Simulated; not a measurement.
# Tl4Gd8, r2SCAN: a self-consistent calculation at fixed positions

Program: an electronic-structure code (development build), plane waves with its own PAW datasets. The cell is a slab in vacuum. It was generated, and needn't be a real material.

## Input

Lengths are in Å, energies in eV and positions fractional. Keys for the starting density, mixing and convergence are left out.

```yaml
crystal:
  lattice:
    - [5.383982, 0.0, 0.0]
    - [-0.045331, 6.630465, 0.0]
    - [0.0, 0.0, 24.82464993]
  atoms:
    - { symbol: Tl, position: [0.433271, 0.214722, 0.34696841] }
    - { symbol: Tl, position: [0.945815, 0.272452, 0.52637603] }
    - { symbol: Tl, position: [0.931731, 0.753472, 0.4049468] }
    - { symbol: Tl, position: [0.363656, 0.724166, 0.60616803] }
    - { symbol: Gd, position: [0.444269, 0.785118, 0.34240161] }
    - { symbol: Gd, position: [0.90799, 0.713474, 0.53525738] }
    - { symbol: Gd, position: [0.96031, 0.246528, 0.40833555] }
    - { symbol: Gd, position: [0.40578, 0.287198, 0.60249112] }
    - { symbol: Gd, position: [0.389271, 0.997505, 0.45916419] }
    - { symbol: Gd, position: [0.97321, 0.005648, 0.65312619] }
    - { symbol: Gd, position: [0.456819, 0.47531, 0.46204581] }
    - { symbol: Gd, position: [0.879624, 0.502622, 0.6575984] }
kpoints:
  mp_grid: { grid: [4, 3, 1], shift: [0.5, 0.5, 0.0] }
magnetization:
  spin_polarized: false
scf:
  occupations: { method: fermi_dirac, width: 0.1176 }
  lower_state_search: "off"
hamiltonian:
  pseudopotentials: { kind: paw }
  xc: r2scan
efield:
  axis: 3
  dipole_correction: true
  amplitude: -0.031
basis:
  ecutwfc: 500
```

## Result

- Free energy: -120539.7727 eV per cell, -10044.9811 eV per atom (its zero depends on the PAW datasets)
- Energy extrapolated to zero smearing: -120539.1407 eV per cell
- Valence electrons: 196
- k-points at the start of the run: 6
- Spin: not polarised

Electrons near each atom are the smooth valence density's integral over a sphere (radii in Å: Tl 1.40, Gd 1.40). The spheres may overlap, only waves up to 11 Å⁻¹ are summed, and the values aren't ionic charges.

| Atom | Electrons |
|---|---|
| Tl 1 | 11.46 |
| Tl 2 | 11.53 |
| Tl 3 | 11.47 |
| Tl 4 | 11.51 |
| Gd 5 | 15.87 |
| Gd 6 | 15.89 |
| Gd 7 | 15.94 |
| Gd 8 | 15.91 |
| Gd 9 | 15.93 |
| Gd 10 | 15.89 |
| Gd 11 | 15.90 |
| Gd 12 | 15.91 |

Long-wave Fourier components of the smooth valence density, as its integral over the cell times exp(-iG·r), in electrons:

| h k l | d, Å | Re | Im |
|---|---|---|---|
| 0 0 1 | 24.825 | -152 | 3.09 |
| 0 0 2 | 12.412 | 53.3 | -0.90 |
| 0 0 3 | 8.275 | 28.1 | -6.92 |
| 0 1 0 | 6.630 | -3.97 | -2.87 |
| 0 1 1 | 6.406 | 6.98 | -6.53 |
| 0 1 -1 | 6.406 | 3.23 | 13.7 |
| 0 0 4 | 6.206 | -47.5 | 15.6 |
| 0 1 2 | 5.848 | -7.26 | 8.80 |
| 0 1 -2 | 5.848 | -7.13 | -17.6 |
| 1 0 0 | 5.384 | 3.24 | -6.93 |
| 1 0 1 | 5.261 | -12.3 | 31.7 |
| 1 0 -1 | 5.261 | 6.40 | -19.5 |
| 0 1 3 | 5.174 | 2.22 | -5.97 |
| 0 1 -3 | 5.174 | 12.9 | 11.3 |

This state isn't known to be the ground state.
